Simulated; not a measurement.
# Al2HgSe4, a composed functional: a self-consistent calculation at fixed positions

Program: an electronic-structure code (development build), plane waves with its own PAW datasets. The cell is a known structure type with other elements put in, at an estimated volume. It was generated, and needn't be a real material.

## Input

Lengths are in Å, energies in eV and positions fractional. Keys for the starting density, mixing and convergence are left out.

```yaml
crystal:
  lattice:
    - [0.0, 5.798931, 0.0]
    - [5.798931, 0.0, 0.0]
    - [2.899465, 2.899465, -5.420648]
  atoms:
    - { symbol: Al, position: [0.5, 0.5, 0.0] }
    - { symbol: Hg, position: [0.0, 0.0, 0.0] }
    - { symbol: Al, position: [0.75, 0.25, 0.5] }
    - { symbol: Se, position: [0.397, 0.417, 0.726] }
    - { symbol: Se, position: [0.583, 0.123, 0.274] }
    - { symbol: Se, position: [0.877, 0.857, 0.726] }
    - { symbol: Se, position: [0.143, 0.603, 0.274] }
kpoints:
  mp_grid: { grid: [2, 2, 2], shift: [0, 0, 0] }
magnetization:
  spin_polarized: false
scf:
  occupations: { method: methfessel_paxton, width: 0.0296 }
hamiltonian:
  pseudopotentials: { kind: paw }
  xc:
    exchange: pbe
    correlation: pbe
    exx: [{ coeff: 0.389, omega: 0.984 }, { coeff: 0.102 }]
basis:
  ecutwfc: 420
```

## Result

The hybrid ran on the mesh above. Its free energy and density were then corrected to a 4×4×4 mesh, by adding the change that a PBE run showed between the two meshes.

- Free energy: -36781.6977 eV per cell, -5254.5282 eV per atom (its zero depends on the PAW datasets)
- Valence electrons: 90
- k-points at the start of the run: 4
- Spin: not polarised

Electrons near each atom are the smooth valence density's integral over a sphere (radii in Å: Al 1.40, Hg 1.40, Se 1.40). The spheres may overlap, only waves up to 11 Å⁻¹ are summed, and the values aren't ionic charges.

| Atom | Electrons |
|---|---|
| Al 1 | 2.25 |
| Hg 2 | 18.59 |
| Al 3 | 2.09 |
| Se 4 | 15.11 |
| Se 5 | 15.11 |
| Se 6 | 15.11 |
| Se 7 | 15.11 |

Long-wave Fourier components of the smooth valence density, as its integral over the cell times exp(-iG·r), in electrons:

| h k l | d, Å | Re | Im |
|---|---|---|---|
| 0 0 1 | 5.421 | 8.57 | 0.00 |
| 1 0 0 | 5.113 | 10.6 | -1.07 |
| 0 1 0 | 5.113 | 10.6 | 1.07 |
| 0 1 1 | 5.113 | 10.6 | -1.07 |
| 1 0 1 | 5.113 | 10.6 | 1.07 |
| 1 1 1 | 4.101 | 15.8 | 0.00 |
| 1 -1 0 | 4.101 | 15.8 | 0.00 |
| 1 -1 -1 | 3.270 | 14.5 | -44.6 |
| 1 1 0 | 3.270 | 14.5 | 44.6 |
| 1 -1 1 | 3.270 | 14.5 | 44.6 |
| 1 1 2 | 3.270 | 14.5 | -44.6 |
| 0 1 2 | 3.067 | 17.0 | -1.80 |
| 0 1 -1 | 3.067 | 17.0 | 1.80 |
| 1 0 2 | 3.067 | 17.0 | 1.80 |

This state isn't known to be the ground state.
